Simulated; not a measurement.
# Sc7N7, PBEsol: a self-consistent calculation at fixed positions

Program: an electronic-structure code (development build), plane waves with its own PAW datasets. The cell is a slab in vacuum. It was generated, and needn't be a real material.

## Input

Lengths are in Å, energies in eV and positions fractional. Keys for the starting density, mixing and convergence are left out.

```yaml
crystal:
  lattice:
    - [4.514323, 0.0, 0.0]
    - [-0.083531, 3.094234, 0.0]
    - [0.0, 0.0, 26.7215075]
  atoms:
    - { symbol: Sc, position: [0.751015, 0.270817, 0.31809583] }
    - { symbol: Sc, position: [0.238509, 0.751855, 0.37906806] }
    - { symbol: Sc, position: [0.726246, 0.259808, 0.43807842] }
    - { symbol: Sc, position: [0.209637, 0.796145, 0.49923939] }
    - { symbol: Sc, position: [0.693279, 0.271043, 0.55839636] }
    - { symbol: Sc, position: [0.171576, 0.80593, 0.61913368] }
    - { symbol: Sc, position: [0.687733, 0.308962, 0.68190417] }
    - { symbol: "N", position: [0.237585, 0.279107, 0.31971102] }
    - { symbol: "N", position: [0.746442, 0.774748, 0.3780693] }
    - { symbol: "N", position: [0.223787, 0.300044, 0.4402428] }
    - { symbol: "N", position: [0.724079, 0.768415, 0.50023572] }
    - { symbol: "N", position: [0.19478, 0.289235, 0.55989166] }
    - { symbol: "N", position: [0.677696, 0.81577, 0.62064195] }
    - { symbol: "N", position: [0.176644, 0.324159, 0.67999737] }
kpoints:
  mp_grid: { grid: [4, 6, 1], shift: [0.5, 0.0, 0.0] }
magnetization:
  spin_polarized: false
scf:
  occupations: { method: methfessel_paxton, width: 0.0117 }
  lower_state_search: "off"
hamiltonian:
  pseudopotentials: { kind: paw }
  xc: pbesol
efield:
  axis: 3
  dipole_correction: true
basis:
  ecutwfc: 420
```

## Result

- Free energy: -17451.2670 eV per cell, -1246.5191 eV per atom (its zero depends on the PAW datasets)
- Energy extrapolated to zero smearing: -17451.2670 eV per cell
- Valence electrons: 112
- k-points at the start of the run: 12
- Spin: not polarised

Electrons near each atom are the smooth valence density's integral over a sphere (radii in Å: Sc 1.40, N 1.02). The spheres may overlap, only waves up to 11 Å⁻¹ are summed, and the values aren't ionic charges.

| Atom | Electrons |
|---|---|
| Sc 1 | 9.74 |
| Sc 2 | 10.05 |
| Sc 3 | 9.98 |
| Sc 4 | 10.05 |
| Sc 5 | 10.03 |
| Sc 6 | 10.02 |
| Sc 7 | 9.70 |
| N 8 | 4.72 |
| N 9 | 4.89 |
| N 10 | 4.91 |
| N 11 | 4.90 |
| N 12 | 4.90 |
| N 13 | 4.86 |
| N 14 | 4.69 |

Long-wave Fourier components of the smooth valence density, as its integral over the cell times exp(-iG·r), in electrons:

| h k l | d, Å | Re | Im |
|---|---|---|---|
| 0 0 1 | 26.721 | -81.8 | -0.39 |
| 0 0 2 | 13.361 | 19.8 | 0.42 |
| 0 0 3 | 8.907 | 20.5 | -0.07 |
| 0 0 4 | 6.680 | -16.9 | -0.40 |
| 0 0 5 | 5.344 | -5.98 | 0.65 |
| 1 0 0 | 4.513 | 1.36 | 3.44 |
| 0 0 6 | 4.454 | 13.9 | -0.58 |
| 1 0 1 | 4.450 | -1.24 | -1.49 |
| 1 0 -1 | 4.450 | -1.09 | -0.24 |
| 1 0 2 | 4.275 | 0.65 | -3.03 |
| 1 0 -2 | 4.275 | 0.48 | -3.45 |
| 1 0 3 | 4.026 | 0.30 | 3.58 |
| 1 0 -3 | 4.026 | 0.35 | 2.05 |
| 0 0 7 | 3.817 | -1.58 | 0.33 |

This state isn't known to be the ground state.
